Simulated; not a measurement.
# AlP, r2SCAN: a self-consistent calculation at fixed positions

Program: an electronic-structure code (development build), plane waves with its own PAW datasets. The cell matches entry 9008831 of the Crystallography Open Database, at 0.977 times its volume per atom.

## Input

Lengths are in Å, energies in eV and positions fractional. Keys for the starting density, mixing and convergence are left out.

```yaml
crystal:
  lattice:
    - [0.0, 2.704253, 2.704253]
    - [2.704253, 0.0, 2.704253]
    - [2.704253, 2.704253, 0.0]
  atoms:
    - { symbol: Al, position: [0.0, 0.0, 0.0] }
    - { symbol: P, position: [0.25, 0.25, 0.25] }
kpoints:
  mp_grid: { grid: [6, 6, 6], shift: [0.0, 0.0, 0.0] }
magnetization:
  spin_polarized: false
scf:
  occupations: { method: fermi_dirac, width: 0.0131 }
  lower_state_search: "off"
hamiltonian:
  pseudopotentials: { kind: paw }
  xc: r2scan
basis:
  ecutwfc: 500
```

## Result

- Free energy: -1301.0417 eV per cell, -650.5208 eV per atom (its zero depends on the PAW datasets)
- Energy extrapolated to zero smearing: -1301.0417 eV per cell
- Valence electrons: 8
- k-points at the start of the run: 16
- Spin: not polarised

Electrons near each atom are the smooth valence density's integral over a sphere (radii in Å: Al 1.40, P 1.39). The spheres may overlap, only waves up to 11 Å⁻¹ are summed, and the values aren't ionic charges.

| Atom | Electrons |
|---|---|
| Al 1 | 2.38 |
| P 2 | 4.85 |

Long-wave Fourier components of the smooth valence density, as its integral over the cell times exp(-iG·r), in electrons:

| h k l | d, Å | Re | Im |
|---|---|---|---|
| 0 0 1 | 3.123 | 0.57 | -2.06 |
| 0 1 0 | 3.123 | 0.57 | -2.06 |
| 1 0 0 | 3.123 | 0.57 | -2.06 |
| 1 1 1 | 3.123 | 0.57 | 2.06 |
| 0 1 1 | 2.704 | -1.14 | 0.00 |
| 1 0 1 | 2.704 | -1.14 | 0.00 |
| 1 1 0 | 2.704 | -1.14 | 0.00 |
| 0 1 -1 | 1.912 | 0.04 | 0.00 |
| 1 0 -1 | 1.912 | 0.04 | 0.00 |
| 1 1 2 | 1.912 | 0.04 | 0.00 |
| 1 2 1 | 1.912 | 0.04 | 0.00 |
| 1 -1 0 | 1.912 | 0.04 | 0.00 |
| 2 1 1 | 1.912 | 0.04 | 0.00 |
| 0 1 2 | 1.631 | -0.21 | -0.20 |

This state isn't known to be the ground state.
